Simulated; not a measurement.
# TiAl11As12, LDA +U: a self-consistent calculation at fixed positions

Program: an electronic-structure code (development build), plane waves with its own PAW datasets. The cell is a crystal's, with a point defect. It was generated, and needn't be a real material.

## Input

Lengths are in Å, energies in eV and positions fractional. Keys for the starting density, mixing and convergence are left out.

```yaml
crystal:
  lattice:
    - [0.0, 5.64041185, 5.64041185]
    - [5.64041185, 0.0, 5.64041185]
    - [8.46061777, 8.46061777, 0.0]
  atoms:
    - { symbol: Ti, position: [0.0, 0.0, 0.0], spin: 1.0 }
    - { symbol: Al, position: [0.0, 0.0, 0.333333333] }
    - { symbol: Al, position: [0.0, 0.0, 0.666666667] }
    - { symbol: Al, position: [0.0, 0.5, 0.0] }
    - { symbol: Al, position: [0.0, 0.5, 0.333333333] }
    - { symbol: Al, position: [0.0, 0.5, 0.666666667] }
    - { symbol: Al, position: [0.5, 0.0, 0.0] }
    - { symbol: Al, position: [0.5, 0.0, 0.333333333] }
    - { symbol: Al, position: [0.5, 0.0, 0.666666667] }
    - { symbol: Al, position: [0.5, 0.5, 0.0] }
    - { symbol: Al, position: [0.5, 0.5, 0.333333333] }
    - { symbol: Al, position: [0.5, 0.5, 0.666666667] }
    - { symbol: As, position: [0.125995285, 0.125995285, 0.083996857] }
    - { symbol: As, position: [0.125, 0.125, 0.416666667] }
    - { symbol: As, position: [0.125995285, 0.125995285, 0.74800943] }
    - { symbol: As, position: [0.125995285, 0.622014145, 0.083996857] }
    - { symbol: As, position: [0.125, 0.625, 0.416666667] }
    - { symbol: As, position: [0.125, 0.625, 0.75] }
    - { symbol: As, position: [0.622014145, 0.125995285, 0.083996857] }
    - { symbol: As, position: [0.625, 0.125, 0.416666667] }
    - { symbol: As, position: [0.625, 0.125, 0.75] }
    - { symbol: As, position: [0.625, 0.625, 0.083333333] }
    - { symbol: As, position: [0.625, 0.625, 0.416666667] }
    - { symbol: As, position: [0.625, 0.625, 0.75] }
kpoints:
  mp_grid: { grid: [3, 3, 2], shift: [0.0, 0.0, 0.5] }
magnetization:
  spin_polarized: true
scf:
  occupations: { method: gaussian, width: 0.0194 }
hamiltonian:
  pseudopotentials: { kind: paw }
  xc: lda
  hubbard:
    projectors: all-electron-ortho-atomic
    sites: [{ species: Ti, l: d, u_eff: 2.4 }]
basis:
  ecutwfc: 420
```

## Result

- Free energy: -65384.2969 eV per cell, -2724.3457 eV per atom (its zero depends on the PAW datasets)
- Energy extrapolated to zero smearing: -65384.2969 eV per cell
- Valence electrons: 225
- k-points at the start of the run: 9 (the crystal's symmetry wasn't imposed)
- Spin: collinear

Electrons near each atom are the smooth valence density's integral over a sphere (radii in Å: Ti 1.40, Al 1.40, As 1.40). The spheres may overlap, only waves up to 11 Å⁻¹ are summed, and the values aren't ionic charges. The spin moments are the program's own, from other spheres that don't overlap.

| Atom | Electrons | Spin moment, μB |
|---|---|---|
| Ti 1 | 10.98 | 0.80 |
| Al 2 | 2.25 | 0.00 |
| Al 3 | 2.25 | 0.00 |
| Al 4 | 2.25 | 0.01 |
| Al 5 | 2.24 | 0.00 |
| Al 6 | 2.24 | 0.00 |
| Al 7 | 2.24 | 0.00 |
| Al 8 | 2.25 | 0.00 |
| Al 9 | 2.25 | 0.00 |
| Al 10 | 2.25 | 0.01 |
| Al 11 | 2.24 | 0.00 |
| Al 12 | 2.24 | 0.00 |
| As 13 | 14.37 | -0.01 |
| As 14 | 14.32 | 0.00 |
| As 15 | 14.37 | -0.01 |
| As 16 | 14.37 | -0.01 |
| As 17 | 14.33 | 0.00 |
| As 18 | 14.33 | 0.00 |
| As 19 | 14.37 | -0.01 |
| As 20 | 14.33 | 0.00 |
| As 21 | 14.33 | 0.00 |
| As 22 | 14.33 | 0.00 |
| As 23 | 14.33 | 0.00 |
| As 24 | 14.33 | 0.00 |

Eigenvalues of the Hubbard occupation matrices (spin up; spin down):

- Ti 1 3d: 0.09 0.24 0.28 0.28 0.94; 0.05 0.07 0.19 0.22 0.23

Long-wave Fourier components of the smooth valence density, as its integral over the cell times exp(-iG·r), in electrons:

| h k l | d, Å | Re | Im |
|---|---|---|---|
| 0 0 1 | 9.770 | 8.46 | -0.17 |
| 1 1 1 | 6.908 | 8.09 | 0.25 |
| 0 1 0 | 6.513 | 8.08 | -0.40 |
| 1 0 0 | 6.513 | 8.08 | -0.39 |
| 0 1 1 | 6.513 | 7.89 | -0.07 |
| 1 0 1 | 6.513 | 7.88 | -0.07 |
| 1 1 0 | 5.640 | 7.57 | 0.00 |
| 1 1 2 | 5.640 | 7.91 | 0.36 |
| 0 0 2 | 4.885 | 7.77 | -0.52 |
| 1 0 -1 | 4.739 | 7.75 | -0.18 |
| 0 1 -1 | 4.739 | 7.70 | -0.17 |
| 0 1 2 | 4.739 | 7.33 | -0.04 |
| 1 0 2 | 4.739 | 7.30 | -0.04 |
| 1 -1 0 | 3.988 | 7.69 | 0.00 |

This state isn't known to be the ground state.
